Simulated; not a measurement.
# F12Sb2Ag, a composed functional: a self-consistent calculation at fixed positions

Program: an electronic-structure code (development build), plane waves with its own PAW datasets. The cell is a known structure type with other elements put in, at an estimated volume. It was generated, and needn't be a real material. It carries a charge of +2 e.

## Input

Lengths are in Å, energies in eV and positions fractional. Keys for the starting density, mixing and convergence are left out.

```yaml
crystal:
  lattice:
    - [5.201265, 0.0, 0.0]
    - [2.343191, 5.043353, 0.0]
    - [0.166295, 2.284998, 8.605601]
  atoms:
    - { symbol: F, position: [0.323, 0.245, 0.223] }
    - { symbol: F, position: [0.677, 0.755, 0.777] }
    - { symbol: F, position: [0.134, 0.789, 0.286] }
    - { symbol: F, position: [0.866, 0.211, 0.714] }
    - { symbol: F, position: [0.682, 0.764, 0.126] }
    - { symbol: F, position: [0.318, 0.236, 0.874] }
    - { symbol: F, position: [0.771, 0.237, 0.37] }
    - { symbol: F, position: [0.229, 0.763, 0.63] }
    - { symbol: Sb, position: [0.7261, 0.01872, 0.22639] }
    - { symbol: Sb, position: [0.2739, 0.98128, 0.77361] }
    - { symbol: F, position: [0.684, 0.773, 0.427] }
    - { symbol: F, position: [0.316, 0.227, 0.573] }
    - { symbol: F, position: [0.8, 0.25, 0.048] }
    - { symbol: F, position: [0.2, 0.75, 0.952] }
    - { symbol: Ag, position: [0.5, 0.5, 0.5] }
kpoints:
  mp_grid: { grid: [4, 4, 2], shift: [0.0, 0.5, 0.5] }
magnetization:
  spin_polarized: false
scf:
  occupations: { method: gaussian, width: 0.1841 }
  lower_state_search: "off"
hamiltonian:
  pseudopotentials: { kind: paw }
  xc: { exchange: { rpbe: 0.83, rpw86: 0.17 }, correlation: pbe }
total_charge: 2
basis:
  ecutwfc: 420
```

## Result

- Free energy: -30339.2763 eV per cell, -2022.6184 eV per atom (its zero depends on the PAW datasets)
- Energy extrapolated to zero smearing: -30339.1418 eV per cell
- Valence electrons: 131
- k-points at the start of the run: 16
- Spin: not polarised

Electrons near each atom are the smooth valence density's integral over a sphere (radii in Å: F 0.96, Sb 1.40, Ag 1.40). The spheres may overlap, only waves up to 11 Å⁻¹ are summed, and the values aren't ionic charges.

| Atom | Electrons |
|---|---|
| F 1 | 6.60 |
| F 2 | 6.60 |
| F 3 | 6.63 |
| F 4 | 6.63 |
| F 5 | 6.60 |
| F 6 | 6.60 |
| F 7 | 6.62 |
| F 8 | 6.62 |
| Sb 9 | 13.54 |
| Sb 10 | 13.54 |
| F 11 | 6.64 |
| F 12 | 6.64 |
| F 13 | 6.58 |
| F 14 | 6.58 |
| Ag 15 | 17.65 |

Long-wave Fourier components of the smooth valence density, as the integral over the cell of the density times exp(-iG·r), in electrons:

| h k l | d, Å | Re | Im |
|---|---|---|---|
| 0 0 1 | 8.606 | -13.2 | 0.00 |
| 0 1 0 | 4.874 | 14.4 | 0.00 |
| 0 1 1 | 4.803 | 15.0 | 0.00 |
| 1 0 0 | 4.696 | -20.6 | 0.00 |
| 1 1 0 | 4.477 | 14.5 | 0.00 |
| 0 0 2 | 4.303 | -11.6 | 0.00 |
| 1 0 -1 | 4.295 | -11.3 | 0.00 |
| 1 1 1 | 4.233 | 11.6 | 0.00 |
| 1 0 1 | 3.969 | 39.9 | 0.00 |
| 0 1 -1 | 3.840 | 16.4 | 0.00 |
| 1 1 -1 | 3.753 | -37.5 | 0.00 |
| 0 1 2 | 3.736 | -37.0 | 0.00 |
| 1 1 2 | 3.357 | 18.1 | 0.00 |
| 1 0 -2 | 3.332 | -15.2 | 0.00 |

This state isn't known to be the ground state.
